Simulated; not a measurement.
# Te8Au2Ag2, a composed functional: a self-consistent calculation at fixed positions

Program: an electronic-structure code (development build), plane waves with its own PAW datasets. The cell is strained, with displaced atoms. It was generated, and needn't be a real material.

## Input

Lengths are in Å, energies in eV and positions fractional. Keys for the starting density, mixing and convergence are left out.

```yaml
crystal:
  lattice:
    - [-3.227137, 0.06182, 8.501757]
    - [-0.082934, 4.637829, 0.002682]
    - [-9.201325, 0.165498, 0.070875]
  atoms:
    - { symbol: Te, position: [0.983464, 0.984634, 0.716089] }
    - { symbol: Te, position: [0.508499, 0.985328, 0.791386] }
    - { symbol: Te, position: [0.967166, 0.936111, 0.316624] }
    - { symbol: Te, position: [0.515503, 0.990136, 0.206038] }
    - { symbol: Au, position: [0.985051, 0.957899, 0.004488] }
    - { symbol: Au, position: [0.492278, 0.045893, 0.51078] }
    - { symbol: Ag, position: [0.233051, 0.415455, 0.2384] }
    - { symbol: Ag, position: [0.732054, 0.549148, 0.730181] }
    - { symbol: Te, position: [0.232469, 0.456186, 0.964382] }
    - { symbol: Te, position: [0.304657, 0.411561, 0.522408] }
    - { symbol: Te, position: [0.773693, 0.572215, 0.046762] }
    - { symbol: Te, position: [0.767052, 0.56162, 0.442093] }
kpoints:
  mp_grid: { grid: [2, 4, 2], shift: [0.5, 0.5, 0.5] }
magnetization:
  spin_polarized: false
scf:
  occupations: { method: fermi_dirac }
  lower_state_search: "off"
hamiltonian:
  pseudopotentials: { kind: paw }
  xc: { exchange: { slater: 0.36, rpbe: 0.64 }, correlation: vwn5 }
basis:
  ecutwfc: 420
```

## Result

- Free energy: -97149.2288 eV per cell, -8095.7691 eV per atom (its zero depends on the PAW datasets)
- Energy extrapolated to zero smearing: -97149.1436 eV per cell
- Valence electrons: 204
- k-points at the start of the run: 8
- Spin: not polarised

Electrons near each atom are the smooth valence density's integral over a sphere (radii in Å: Te 1.40, Au 1.40, Ag 1.40). The spheres may overlap, only waves up to 11 Å⁻¹ are summed, and the values aren't ionic charges.

| Atom | Electrons |
|---|---|
| Te 1 | 14.01 |
| Te 2 | 14.05 |
| Te 3 | 14.21 |
| Te 4 | 14.00 |
| Au 5 | 17.88 |
| Au 6 | 18.02 |
| Ag 7 | 18.05 |
| Ag 8 | 18.06 |
| Te 9 | 14.04 |
| Te 10 | 14.17 |
| Te 11 | 14.05 |
| Te 12 | 14.24 |

Long-wave Fourier components of the smooth valence density, as its integral over the cell times exp(-iG·r), in electrons:

| h k l | d, Å | Re | Im |
|---|---|---|---|
| 0 0 1 | 8.574 | -2.05 | -2.53 |
| 1 0 0 | 8.477 | -0.05 | 8.19 |
| 1 0 1 | 7.546 | 7.08 | -8.14 |
| 1 0 -1 | 5.165 | 41.2 | 3.41 |
| 0 1 0 | 4.636 | 4.16 | 4.58 |
| 1 0 2 | 4.545 | 2.94 | 0.82 |
| 2 0 1 | 4.501 | 0.25 | -5.16 |
| 0 0 2 | 4.287 | 0.92 | -2.12 |
| 2 0 0 | 4.238 | 1.44 | 12.1 |
| 0 1 1 | 4.136 | -5.21 | 12.8 |
| 1 1 0 | 4.068 | -33.5 | 17.1 |
| 1 -1 0 | 4.066 | 30.6 | -9.37 |
| 0 1 -1 | 4.022 | 3.65 | 5.00 |
| 1 1 1 | 4.003 | 32.2 | 10.3 |

This state isn't known to be the ground state.
